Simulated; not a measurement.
# Cr2O4, r2SCAN: a self-consistent calculation at fixed positions

Program: an electronic-structure code (development build), plane waves with its own PAW datasets. The cell is a known structure type with other elements put in, at an estimated volume. It was generated, and needn't be a real material.

## Input

Lengths are in Å, energies in eV and positions fractional. Keys for the starting density, mixing and convergence are left out.

```yaml
crystal:
  lattice:
    - [4.41126567, 0.0, 0.0]
    - [0.0, 4.41126567, 0.0]
    - [0.0, 0.0, 2.89975289]
  atoms:
    - { symbol: Cr, position: [0.0, 0.0, 0.0], spin: 2.0 }
    - { symbol: Cr, position: [0.5, 0.5, 0.5], spin: 2.0 }
    - { symbol: O, position: [0.304, 0.304, 0.0] }
    - { symbol: O, position: [0.696, 0.696, 0.0] }
    - { symbol: O, position: [0.804, 0.196, 0.5] }
    - { symbol: O, position: [0.196, 0.804, 0.5] }
kpoints:
  mp_grid: { grid: [4, 4, 6], shift: [0.5, 0.5, 0.5] }
magnetization:
  spin_polarized: true
scf:
  occupations: { method: fermi_dirac }
hamiltonian:
  pseudopotentials: { kind: paw }
  xc: r2scan
basis:
  ecutwfc: 500
```

## Result

- Free energy: -9042.4854 eV per cell, -1507.0809 eV per atom (its zero depends on the PAW datasets)
- Energy extrapolated to zero smearing: -9042.4649 eV per cell
- Valence electrons: 52
- k-points at the start of the run: 9
- Spin: collinear
- Total spin moment of the cell: about 4.0 μB

Electrons near each atom are the smooth valence density's integral over a sphere (radii in Å: Cr 1.40, O 0.95). The spheres may overlap, only waves up to 11 Å⁻¹ are summed, and the values aren't ionic charges. The spin moments are the program's own, from other spheres that don't overlap.

| Atom | Electrons | Spin moment, μB |
|---|---|---|
| Cr 1 | 14.75 | 1.84 |
| Cr 2 | 14.75 | 1.84 |
| O 3 | 5.78 | -0.11 |
| O 4 | 5.78 | -0.11 |
| O 5 | 5.78 | -0.11 |
| O 6 | 5.78 | -0.11 |

Long-wave Fourier components of the smooth valence density, as its integral over the cell times exp(-iG·r), in electrons:

| h k l | d, Å | Re | Im |
|---|---|---|---|
| 1 1 0 | 3.119 | 20.8 | 0.00 |
| 1 -1 0 | 3.119 | 20.8 | 0.00 |
| 0 1 1 | 2.423 | 10.7 | 0.00 |
| 0 1 -1 | 2.423 | 10.7 | 0.00 |
| 1 0 1 | 2.423 | 10.7 | 0.00 |
| 1 0 -1 | 2.423 | 10.7 | 0.00 |
| 0 2 0 | 2.206 | 3.88 | 0.00 |
| 2 0 0 | 2.206 | 3.88 | 0.00 |
| 1 1 1 | 2.124 | -11.7 | 0.00 |
| 1 1 -1 | 2.124 | -11.7 | 0.00 |
| 1 -1 1 | 2.124 | 11.7 | 0.00 |
| 1 -1 -1 | 2.124 | 11.7 | 0.00 |
| 1 2 0 | 1.973 | 7.11 | 0.00 |
| 1 -2 0 | 1.973 | -7.11 | 0.00 |

This state isn't known to be the ground state.
